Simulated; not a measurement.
# MnRh2Sn, PBEsol with spin-orbit coupling: a self-consistent calculation at fixed positions

Program: an electronic-structure code (development build), plane waves with its own PAW datasets. The cell matches entry 1522970 of the Crystallography Open Database, at 1.021 times its volume per atom.

## Input

Lengths are in Å, energies in eV and positions fractional. Keys for the starting density, mixing and convergence are left out.

```yaml
crystal:
  lattice:
    - [0.0, 3.14782991, 3.14782991]
    - [3.14782991, 0.0, 3.14782991]
    - [3.14782991, 3.14782991, 0.0]
  atoms:
    - { symbol: Mn, position: [0.0, 0.0, 0.0], spin: 4.5, spin_axis: [0.70711, 0.70711, 0.0] }
    - { symbol: Rh, position: [0.25, 0.25, 0.25], spin: 1, spin_axis: [0.70711, 0.70711, 0.0] }
    - { symbol: Rh, position: [0.75, 0.75, 0.75], spin: 1, spin_axis: [0.70711, 0.70711, 0.0] }
    - { symbol: Sn, position: [0.5, 0.5, 0.5] }
kpoints:
  mp_grid: { grid: [5, 5, 5], shift: [0.0, 0.0, 0.0] }
magnetization:
  noncollinear: true
  spin_orbit: true
scf:
  occupations: { method: fermi_dirac }
hamiltonian:
  pseudopotentials: { kind: paw_fr }
  xc: pbesol
basis:
  ecutwfc: 420
```

## Result

- Free energy: -22503.3053 eV per cell, -5625.8263 eV per atom (its zero depends on the PAW datasets)
- Energy extrapolated to zero smearing: -22503.2682 eV per cell
- Valence electrons: 63
- k-points at the start of the run: 27
- Spin: spinor wavefunctions
- Total spin moment of the cell: about (3.3, 3.3, 0.0) μB

Electrons near each atom are the smooth valence density's integral over a sphere (radii in Å: Mn 1.40, Rh 1.40, Sn 1.40). The spheres may overlap, only waves up to 11 Å⁻¹ are summed, and the values aren't ionic charges. The spin moments are the program's own, under a smooth weight round each atom that overlaps its neighbours', so an atom can show some of a neighbour's spin and they needn't add up to the total.

| Atom | Electrons | Spin moment (x, y, z), μB |
|---|---|---|
| Mn 1 | 14.31 | 2.50, 2.50, 0.00 |
| Rh 2 | 16.32 | 0.26, 0.26, 0.00 |
| Rh 3 | 16.32 | 0.26, 0.26, 0.00 |
| Sn 4 | 12.51 | 0.00, 0.00, 0.00 |

Long-wave Fourier components of the smooth valence density, as its integral over the cell times exp(-iG·r), in electrons:

| h k l | d, Å | Re | Im |
|---|---|---|---|
| 0 0 1 | 3.635 | 2.06 | 0.00 |
| 0 1 0 | 3.635 | 2.06 | 0.00 |
| 1 0 0 | 3.635 | 2.06 | 0.00 |
| 1 1 1 | 3.635 | 2.06 | 0.00 |
| 0 1 1 | 3.148 | -3.16 | 0.00 |
| 1 0 1 | 3.148 | -3.16 | 0.00 |
| 1 1 0 | 3.148 | -3.16 | 0.00 |
| 0 1 -1 | 2.226 | 29.8 | 0.00 |
| 1 0 -1 | 2.226 | 29.8 | 0.00 |
| 1 1 2 | 2.226 | 29.8 | 0.00 |
| 1 -1 0 | 2.226 | 29.8 | 0.00 |
| 1 2 1 | 2.226 | 29.8 | 0.00 |
| 2 1 1 | 2.226 | 29.8 | 0.00 |
| 0 1 2 | 1.898 | 2.27 | 0.00 |

This state isn't known to be the ground state.
